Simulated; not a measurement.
# Rh4Ge12, r2SCAN: a self-consistent calculation at fixed positions

Program: an electronic-structure code (development build), plane waves with its own PAW datasets. The cell is a known structure type with other elements put in, then strained and with its atoms displaced. It was generated, and needn't be a real material.

## Input

Lengths are in Å, energies in eV and positions fractional. Keys for the starting density, mixing and convergence are left out.

```yaml
crystal:
  lattice:
    - [-3.857573, 3.773184, 3.804927]
    - [3.910563, -3.831987, 3.91672]
    - [3.995515, 3.969929, -3.86373]
  atoms:
    - { symbol: Rh, position: [0.49472, 0.499887, 0.498953] }
    - { symbol: Rh, position: [0.99634, 0.004717, 0.503408] }
    - { symbol: Rh, position: [0.497535, 0.994579, 0.995966] }
    - { symbol: Rh, position: [0.006559, 0.499055, 0.007967] }
    - { symbol: Ge, position: [0.499587, 0.151223, 0.354643] }
    - { symbol: Ge, position: [0.799035, 0.147428, 0.649704] }
    - { symbol: Ge, position: [0.491742, 0.84333, 0.646609] }
    - { symbol: Ge, position: [0.197153, 0.848536, 0.348737] }
    - { symbol: Ge, position: [0.350752, 0.501505, 0.150999] }
    - { symbol: Ge, position: [0.647881, 0.803165, 0.145517] }
    - { symbol: Ge, position: [0.646453, 0.499943, 0.853691] }
    - { symbol: Ge, position: [0.349144, 0.202595, 0.860519] }
    - { symbol: Ge, position: [0.158603, 0.356856, 0.50222] }
    - { symbol: Ge, position: [0.141143, 0.646194, 0.790998] }
    - { symbol: Ge, position: [0.848445, 0.644924, 0.504121] }
    - { symbol: Ge, position: [0.852533, 0.350292, 0.206938] }
kpoints:
  mp_grid: { grid: [4, 3, 3], shift: [0.0, 0.0, 0.0] }
magnetization:
  spin_polarized: false
scf:
  occupations: { method: fermi_dirac }
  lower_state_search: "off"
hamiltonian:
  pseudopotentials: { kind: paw }
  xc: r2scan
basis:
  ecutwfc: 500
```

## Result

- Free energy: -77283.9799 eV per cell, -4830.2487 eV per atom (its zero depends on the PAW datasets)
- Energy extrapolated to zero smearing: -77283.8657 eV per cell
- Valence electrons: 236
- k-points at the start of the run: 19
- Spin: not polarised

Electrons near each atom are the smooth valence density's integral over a sphere (radii in Å: Rh 1.40, Ge 1.40). The spheres may overlap, only waves up to 11 Å⁻¹ are summed, and the values aren't ionic charges.

| Atom | Electrons |
|---|---|
| Rh 1 | 17.58 |
| Rh 2 | 17.35 |
| Rh 3 | 17.45 |
| Rh 4 | 17.43 |
| Ge 5 | 13.62 |
| Ge 6 | 13.74 |
| Ge 7 | 13.72 |
| Ge 8 | 13.69 |
| Ge 9 | 13.87 |
| Ge 10 | 13.78 |
| Ge 11 | 13.64 |
| Ge 12 | 13.71 |
| Ge 13 | 13.91 |
| Ge 14 | 13.72 |
| Ge 15 | 13.78 |
| Ge 16 | 13.68 |

Long-wave Fourier components of the smooth valence density, as its integral over the cell times exp(-iG·r), in electrons:

| h k l | d, Å | Re | Im |
|---|---|---|---|
| 0 0 1 | 5.629 | -17.6 | -0.13 |
| 0 1 0 | 5.561 | -18.4 | 0.29 |
| 0 1 -1 | 5.509 | -14.6 | -0.57 |
| 1 0 -1 | 5.484 | -17.0 | -0.13 |
| 1 -1 0 | 5.434 | -16.8 | 2.32 |
| 1 0 0 | 5.424 | -17.0 | -1.83 |
| 1 -1 -1 | 3.951 | -33.0 | -1.06 |
| 1 -1 1 | 3.869 | -32.4 | 0.51 |
| 1 1 -1 | 3.860 | -35.3 | -1.35 |
| 0 1 1 | 3.247 | -13.4 | 0.60 |
| 1 0 -2 | 3.234 | -16.4 | 1.94 |
| 0 1 -2 | 3.216 | -15.6 | -2.29 |
| 1 0 1 | 3.197 | -14.4 | -0.07 |
| 1 -2 0 | 3.188 | -13.4 | 1.64 |

This state isn't known to be the ground state.
